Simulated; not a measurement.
# CoBe, a composed functional: a self-consistent calculation at fixed positions

Program: an electronic-structure code (development build), plane waves with its own PAW datasets. The cell is a known structure type with other elements put in, then strained and with its atoms displaced. It was generated, and needn't be a real material.

## Input

Lengths are in Å, energies in eV and positions fractional. Keys for the starting density, mixing and convergence are left out.

```yaml
crystal:
  lattice:
    - [2.747441, 0.02767, -0.009026]
    - [0.02767, 2.661834, 0.034232]
    - [-0.009026, 0.034232, 2.690901]
  atoms:
    - { symbol: Co, position: [0.515224, 0.455277, 0.524843] }
    - { symbol: Be, position: [0.990086, 0.988455, 0.012716] }
kpoints:
  mp_grid: { grid: [7, 7, 7], shift: [0.0, 0.5, 0.0] }
magnetization:
  spin_polarized: false
scf:
  occupations: { method: methfessel_paxton, width: 0.0472 }
  lower_state_search: "off"
hamiltonian:
  pseudopotentials: { kind: paw }
  xc: { exchange: r2scan, correlation: pbe }
basis:
  ecutwfc: 500
```

## Result

- Free energy: -5224.2231 eV per cell, -2612.1115 eV per atom (its zero depends on the PAW datasets)
- Energy extrapolated to zero smearing: -5224.2230 eV per cell
- Valence electrons: 19
- k-points at the start of the run: 172
- Spin: not polarised

Electrons near each atom are the smooth valence density's integral over a sphere (radii in Å: Co 1.39, Be 1.31). The spheres may overlap, only waves up to 11 Å⁻¹ are summed, and the values aren't ionic charges.

| Atom | Electrons |
|---|---|
| Co 1 | 16.94 |
| Be 2 | 2.27 |

Long-wave Fourier components of the smooth valence density, as its integral over the cell times exp(-iG·r), in electrons:

| h k l | d, Å | Re | Im |
|---|---|---|---|
| 1 0 0 | 2.747 | -11.5 | 1.20 |
| 0 0 1 | 2.690 | -11.3 | 1.82 |
| 0 1 0 | 2.661 | -10.9 | -3.26 |
| 1 1 0 | 1.931 | 9.11 | 1.70 |
| 1 0 -1 | 1.929 | 9.22 | 0.56 |
| 0 1 1 | 1.917 | 9.12 | 1.14 |
| 1 0 1 | 1.915 | 8.88 | -2.28 |
| 1 -1 0 | 1.892 | 8.43 | -3.33 |
| 0 1 -1 | 1.868 | 8.11 | 3.79 |
| 1 1 1 | 1.579 | -7.65 | -0.23 |
| 1 -1 -1 | 1.565 | -7.39 | 1.64 |
| 1 1 -1 | 1.559 | -7.11 | -2.52 |
| 1 -1 1 | 1.531 | -6.38 | 3.71 |
| 2 0 0 | 1.373 | 6.11 | -1.20 |

This state isn't known to be the ground state.
